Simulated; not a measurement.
# NNa2, PBE: a self-consistent calculation at fixed positions

Program: an electronic-structure code (development build), plane waves with its own PAW datasets. The cell is a known structure type with other elements put in, at an estimated volume. It was generated, and needn't be a real material.

## Input

Lengths are in Å, energies in eV and positions fractional. Keys for the starting density, mixing and convergence are left out.

```yaml
crystal:
  lattice:
    - [0.0, 2.821418, 2.821418]
    - [2.821418, 0.0, 2.821418]
    - [2.821418, 2.821418, 0.0]
  atoms:
    - { symbol: "N", position: [0.0, 0.0, 0.0] }
    - { symbol: Na, position: [0.25, 0.25, 0.25] }
    - { symbol: Na, position: [0.75, 0.75, 0.75] }
kpoints:
  mp_grid: { grid: [6, 6, 6], shift: [0.0, 0.0, 0.0] }
magnetization:
  spin_polarized: false
scf:
  occupations: { method: fermi_dirac }
  lower_state_search: "off"
hamiltonian:
  pseudopotentials: { kind: paw }
  xc: pbe
basis:
  ecutwfc: 420
```

## Result

- Free energy: -3355.1518 eV per cell, -1118.3839 eV per atom (its zero depends on the PAW datasets)
- Energy extrapolated to zero smearing: -3355.0722 eV per cell
- Valence electrons: 23
- k-points at the start of the run: 16
- Spin: not polarised

Electrons near each atom are the smooth valence density's integral over a sphere (radii in Å: N 1.02, Na 1.40). The spheres may overlap, only waves up to 11 Å⁻¹ are summed, and the values aren't ionic charges.

| Atom | Electrons |
|---|---|
| N 1 | 4.54 |
| Na 2 | 8.50 |
| Na 3 | 8.50 |

Long-wave Fourier components of the smooth valence density, as its integral over the cell times exp(-iG·r), in electrons:

| h k l | d, Å | Re | Im |
|---|---|---|---|
| 0 0 1 | 3.258 | 3.75 | 0.00 |
| 0 1 0 | 3.258 | 3.75 | 0.00 |
| 1 0 0 | 3.258 | 3.75 | 0.00 |
| 1 1 1 | 3.258 | 3.75 | 0.00 |
| 0 1 1 | 2.821 | -9.76 | 0.00 |
| 1 0 1 | 2.821 | -9.76 | 0.00 |
| 1 1 0 | 2.821 | -9.76 | 0.00 |
| 1 2 1 | 1.995 | 12.6 | 0.00 |
| 2 1 1 | 1.995 | 12.6 | 0.00 |
| 0 1 -1 | 1.995 | 12.6 | 0.00 |
| 1 0 -1 | 1.995 | 12.6 | 0.00 |
| 1 1 2 | 1.995 | 12.6 | 0.00 |
| 1 -1 0 | 1.995 | 12.6 | 0.00 |
| 1 1 -1 | 1.701 | 1.35 | 0.00 |

This state isn't known to be the ground state.
